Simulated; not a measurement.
# Be4Se4, r2SCAN with spin-orbit coupling: a self-consistent calculation at fixed positions

Program: an electronic-structure code (development build), plane waves with its own PAW datasets. The cell is strained, with displaced atoms. It was generated, and needn't be a real material.

## Input

Lengths are in Å, energies in eV and positions fractional. Keys for the starting density, mixing and convergence are left out.

```yaml
crystal:
  lattice:
    - [-2.572935, -0.004252, 2.577366]
    - [2.582856, -5.192657, 2.595791]
    - [2.583217, 5.184514, 2.579145]
  atoms:
    - { symbol: Be, position: [0.006272, 0.99288, 0.995518] }
    - { symbol: Be, position: [0.997083, 0.499802, 0.491144] }
    - { symbol: Be, position: [0.497797, 0.997245, 0.497302] }
    - { symbol: Be, position: [0.499889, 0.496055, 0.996571] }
    - { symbol: Se, position: [0.002343, 0.121858, 0.375603] }
    - { symbol: Se, position: [0.999398, 0.627741, 0.876584] }
    - { symbol: Se, position: [0.492294, 0.124868, 0.8783] }
    - { symbol: Se, position: [0.490381, 0.625824, 0.365093] }
kpoints:
  mp_grid: { grid: [5, 3, 3], shift: [0.0, 0.0, 0.5] }
magnetization:
  noncollinear: true
  spin_orbit: true
scf:
  occupations: { method: gaussian, width: 0.0223 }
hamiltonian:
  pseudopotentials: { kind: paw_fr }
  xc: r2scan
basis:
  ecutwfc: 500
```

## Result

- Free energy: -22280.1385 eV per cell, -2785.0173 eV per atom (its zero depends on the PAW datasets)
- Energy extrapolated to zero smearing: -22280.1385 eV per cell
- Valence electrons: 72
- k-points at the start of the run: 23
- Spin: spinor wavefunctions, with every site's spin moment under 0.01 μB

Electrons near each atom are the smooth valence density's integral over a sphere (radii in Å: Be 1.31, Se 1.40). The spheres may overlap, only waves up to 11 Å⁻¹ are summed, and the values aren't ionic charges.

| Atom | Electrons |
|---|---|
| Be 1 | 2.12 |
| Be 2 | 2.00 |
| Be 3 | 2.09 |
| Be 4 | 2.13 |
| Se 5 | 15.27 |
| Se 6 | 15.27 |
| Se 7 | 15.27 |
| Se 8 | 15.29 |

Long-wave Fourier components of the smooth valence density, as the integral over the cell of the density times exp(-iG·r), in electrons:

| h k l | d, Å | Re | Im |
|---|---|---|---|
| 0 1 0 | 5.984 | 0.45 | 0.48 |
| 0 0 1 | 5.971 | 0.93 | -0.92 |
| 0 1 -1 | 5.189 | -0.87 | -0.01 |
| 0 1 1 | 3.656 | -0.02 | 0.64 |
| 1 0 0 | 3.642 | 0.03 | -1.50 |
| 0 2 -1 | 3.130 | 0.20 | -0.16 |
| 0 1 -2 | 3.124 | 1.51 | -1.56 |
| 1 1 0 | 3.115 | 0.21 | 0.18 |
| 1 0 1 | 3.109 | -0.89 | 0.75 |
| 1 0 -1 | 3.109 | -0.34 | -0.40 |
| 1 -1 0 | 3.107 | 0.31 | -0.37 |
| 0 2 0 | 2.992 | 2.06 | -43.6 |
| 0 0 2 | 2.986 | 1.48 | 43.7 |
| 1 1 -1 | 2.984 | 1.34 | 43.6 |

This state isn't known to be the ground state.
